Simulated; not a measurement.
# Ge3S3I3, r2SCAN: a self-consistent calculation at fixed positions

Program: an electronic-structure code (development build), plane waves with its own PAW datasets. The cell is disordered. It was generated, and needn't be a real material.

## Input

Lengths are in Å, energies in eV and positions fractional. Keys for the starting density, mixing and convergence are left out.

```yaml
crystal:
  lattice:
    - [6.644085, -0.330757, 1.25098]
    - [-0.594771, 7.259968, -0.997837]
    - [0.630358, -1.088943, 8.324913]
  atoms:
    - { symbol: Ge, position: [0.551054, 0.166629, 0.699661] }
    - { symbol: Ge, position: [0.250039, 0.333408, 0.331166] }
    - { symbol: Ge, position: [0.431912, 0.656349, 0.665569] }
    - { symbol: S, position: [0.13303, 0.398891, 0.98183] }
    - { symbol: S, position: [0.662169, 0.634522, 0.257306] }
    - { symbol: S, position: [0.372384, 0.820731, 0.086759] }
    - { symbol: I, position: [0.890883, 0.724072, 0.86557] }
    - { symbol: I, position: [0.014778, 0.916537, 0.480281] }
    - { symbol: I, position: [0.750962, 0.149865, 0.245313] }
kpoints:
  mp_grid: { grid: [3, 3, 3], shift: [0.0, 0.5, 0.0] }
magnetization:
  spin_polarized: false
scf:
  occupations: { method: fermi_dirac, width: 0.0512 }
  lower_state_search: "off"
hamiltonian:
  pseudopotentials: { kind: paw }
  xc: r2scan
basis:
  ecutwfc: 500
```

## Result

- Free energy: -38198.1281 eV per cell, -4244.2365 eV per atom (its zero depends on the PAW datasets)
- Energy extrapolated to zero smearing: -38198.0711 eV per cell
- Valence electrons: 111
- k-points at the start of the run: 14
- Spin: not polarised

Electrons near each atom are the smooth valence density's integral over a sphere (radii in Å: Ge 1.40, S 1.32, I 1.40). The spheres may overlap, only waves up to 11 Å⁻¹ are summed, and the values aren't ionic charges.

| Atom | Electrons |
|---|---|
| Ge 1 | 12.09 |
| Ge 2 | 12.08 |
| Ge 3 | 12.13 |
| S 4 | 4.79 |
| S 5 | 4.79 |
| S 6 | 4.75 |
| I 7 | 14.91 |
| I 8 | 14.93 |
| I 9 | 14.91 |

Long-wave Fourier components of the smooth valence density, as its integral over the cell times exp(-iG·r), in electrons:

| h k l | d, Å | Re | Im |
|---|---|---|---|
| 0 0 1 | 7.889 | -11.8 | -1.23 |
| 0 1 0 | 7.056 | 7.23 | 4.56 |
| 1 0 0 | 6.506 | 0.66 | 6.24 |
| 0 1 -1 | 6.022 | 12.0 | 10.9 |
| 1 0 1 | 5.714 | 3.13 | -0.90 |
| 1 -1 1 | 5.112 | 3.76 | -3.29 |
| 1 -1 0 | 5.009 | 10.2 | 2.99 |
| 0 1 1 | 4.728 | -32.3 | 1.02 |
| 1 1 0 | 4.585 | 6.65 | 25.7 |
| 1 0 -1 | 4.528 | 2.77 | 17.2 |
| 1 1 1 | 3.979 | -22.9 | -9.03 |
| 1 1 -1 | 3.949 | -14.8 | -0.18 |
| 0 0 2 | 3.944 | -19.8 | 5.86 |
| 0 1 -2 | 3.858 | 5.74 | 23.4 |

This state isn't known to be the ground state.
